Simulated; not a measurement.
# O8V2Ca4, RPBE: a self-consistent calculation at fixed positions

Program: an electronic-structure code (development build), plane waves with its own PAW datasets. The cell is a known structure type with other elements put in, then strained and with its atoms displaced. It was generated, and needn't be a real material.

## Input

Lengths are in Å, energies in eV and positions fractional. Keys for the starting density, mixing and convergence are left out.

```yaml
crystal:
  lattice:
    - [0.065055, 4.680403, 4.855974]
    - [4.65427, 0.08847, 4.832558]
    - [4.65316, 4.655877, 0.08958]
  atoms:
    - { symbol: O, position: [0.263584, 0.260883, 0.259038] }
    - { symbol: O, position: [0.281726, 0.740412, 0.731325] }
    - { symbol: O, position: [0.268304, 0.250136, 0.718212] }
    - { symbol: O, position: [0.736669, 0.286389, 0.739509] }
    - { symbol: O, position: [0.714003, 0.270919, 0.255857] }
    - { symbol: O, position: [0.741171, 0.728177, 0.73989] }
    - { symbol: O, position: [0.265506, 0.712722, 0.252671] }
    - { symbol: O, position: [0.739227, 0.733932, 0.292473] }
    - { symbol: V, position: [0.37415, 0.368852, 0.378691] }
    - { symbol: V, position: [0.619658, 0.642064, 0.607828] }
    - { symbol: Ca, position: [0.000938, 0.003169, 0.998927] }
    - { symbol: Ca, position: [0.50584, 0.001278, 0.004536] }
    - { symbol: Ca, position: [0.011296, 0.9917, 0.4989] }
    - { symbol: Ca, position: [0.018088, 0.493949, 0.990872] }
kpoints:
  mp_grid: { grid: [4, 4, 4], shift: [0.5, 0.0, 0.0] }
magnetization:
  spin_polarized: false
scf:
  occupations: { method: fermi_dirac }
  lower_state_search: "off"
hamiltonian:
  pseudopotentials: { kind: paw }
  xc: rpbe
basis:
  ecutwfc: 420
```

## Result

- Free energy: -17688.3962 eV per cell, -1263.4569 eV per atom (its zero depends on the PAW datasets)
- Energy extrapolated to zero smearing: -17688.1720 eV per cell
- Valence electrons: 114
- k-points at the start of the run: 32
- Spin: not polarised

Electrons near each atom are the smooth valence density's integral over a sphere (radii in Å: O 0.95, V 1.40, Ca 1.40). The spheres may overlap, only waves up to 11 Å⁻¹ are summed, and the values aren't ionic charges.

| Atom | Electrons |
|---|---|
| O 1 | 5.68 |
| O 2 | 5.70 |
| O 3 | 5.70 |
| O 4 | 5.65 |
| O 5 | 5.66 |
| O 6 | 5.65 |
| O 7 | 5.68 |
| O 8 | 5.76 |
| V 9 | 13.31 |
| V 10 | 13.58 |
| Ca 11 | 8.53 |
| Ca 12 | 8.54 |
| Ca 13 | 8.54 |
| Ca 14 | 8.54 |

Long-wave Fourier components of the smooth valence density, as its integral over the cell times exp(-iG·r), in electrons:

| h k l | d, Å | Re | Im |
|---|---|---|---|
| 1 1 1 | 5.496 | 4.63 | 1.13 |
| 1 0 0 | 5.395 | -5.03 | -1.50 |
| 0 0 1 | 5.361 | -5.11 | -0.35 |
| 0 1 0 | 5.360 | -3.78 | 0.27 |
| 1 1 0 | 4.798 | -1.02 | -0.20 |
| 1 0 1 | 4.623 | 1.48 | 0.55 |
| 0 1 1 | 4.620 | -0.22 | -1.50 |
| 2 1 1 | 3.369 | -18.2 | 0.22 |
| 1 2 1 | 3.351 | -18.4 | 0.76 |
| 1 0 -1 | 3.305 | 18.1 | -1.33 |
| 1 1 2 | 3.290 | -18.0 | -2.06 |
| 0 1 -1 | 3.290 | 17.8 | -2.52 |
| 1 -1 0 | 3.246 | 17.9 | -0.20 |
| 2 2 1 | 2.908 | 22.2 | -1.21 |

This state isn't known to be the ground state.
